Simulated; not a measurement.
# Tm2O4Ba2, a composed functional: a self-consistent calculation at fixed positions

Program: an electronic-structure code (development build), plane waves with its own PAW datasets. The system is an isolated atom, molecule or cluster in a periodic box.

## Input

Lengths are in Å, energies in eV and positions fractional. Keys for the starting density, mixing and convergence are left out.

```yaml
crystal:
  lattice:
    - [11.659817, 0.0, 0.0]
    - [0.0, 12.580892, 0.0]
    - [0.0, 0.0, 12.748328]
  atoms:
    - { symbol: Tm, position: [0.486674255, 0.511053495, 0.477067092], spin: 2 }
    - { symbol: O, position: [0.517285676, 0.51336163, 0.29780135] }
    - { symbol: Tm, position: [0.420073774, 0.698235285, 0.623870542], spin: 2 }
    - { symbol: O, position: [0.376558197, 0.366824779, 0.442967712] }
    - { symbol: Ba, position: [0.556419342, 0.301764715, 0.305166597] }
    - { symbol: O, position: [0.629701411, 0.403985888, 0.490903009] }
    - { symbol: O, position: [0.325602809, 0.619456791, 0.477344842] }
    - { symbol: Ba, position: [0.674397191, 0.467178971, 0.70219865] }
kpoints:
  mp_grid: { grid: [1, 1, 1], shift: [0.0, 0.0, 0.0] }
magnetization:
  spin_polarized: true
scf:
  occupations: { method: fermi_dirac, width: 0.0271 }
hamiltonian:
  pseudopotentials: { kind: paw }
  xc:
    exchange: { pbe: { weight: 1.0, kappa: 0.904, mu: 0.1429 } }
    correlation: pbe
basis:
  ecutwfc: 420
```

## Result

- Free energy: -39607.5211 eV per cell, -4950.9401 eV per atom (its zero depends on the PAW datasets)
- Energy extrapolated to zero smearing: -39607.4961 eV per cell
- Valence electrons: 90
- k-points at the start of the run: 1
- Spin: collinear
- Total spin moment of the cell: about 4.0 μB

Electrons near each atom are the smooth valence density's integral over a sphere (radii in Å: Tm 1.40, O 0.95, Ba 1.40). The spheres may overlap, only waves up to 11 Å⁻¹ are summed, and the values aren't ionic charges. The spin moments are the program's own, from other spheres that don't overlap.

| Atom | Electrons | Spin moment, μB |
|---|---|---|
| Tm 1 | 20.96 | 1.70 |
| O 2 | 5.40 | 0.42 |
| Tm 3 | 20.82 | 1.18 |
| O 4 | 5.38 | 0.51 |
| Ba 5 | 7.33 | -0.01 |
| O 6 | 5.50 | 0.12 |
| O 7 | 5.42 | 0.16 |
| Ba 8 | 7.30 | -0.01 |

Long-wave Fourier components of the smooth valence density, as its integral over the cell times exp(-iG·r), in electrons:

| h k l | d, Å | Re | Im |
|---|---|---|---|
| 0 0 1 | 12.748 | -63.7 | 3.00 |
| 0 1 0 | 12.581 | -61.1 | 9.10 |
| 1 0 0 | 11.660 | -71.3 | -6.47 |
| 0 1 1 | 8.955 | 24.4 | -7.83 |
| 0 1 -1 | 8.955 | 65.3 | -10.6 |
| 1 0 1 | 8.604 | 52.4 | 12.1 |
| 1 0 -1 | 8.604 | 49.9 | 9.40 |
| 1 1 0 | 8.552 | 65.1 | -8.53 |
| 1 -1 0 | 8.552 | 31.3 | 7.90 |
| 1 1 1 | 7.102 | -25.4 | 4.50 |
| 1 1 -1 | 7.102 | -70.2 | 2.23 |
| 1 -1 1 | 7.102 | -39.1 | -23.1 |
| 1 -1 -1 | 7.102 | -11.1 | -1.35 |
| 0 0 2 | 6.374 | 19.6 | -4.58 |

This state isn't known to be the ground state.
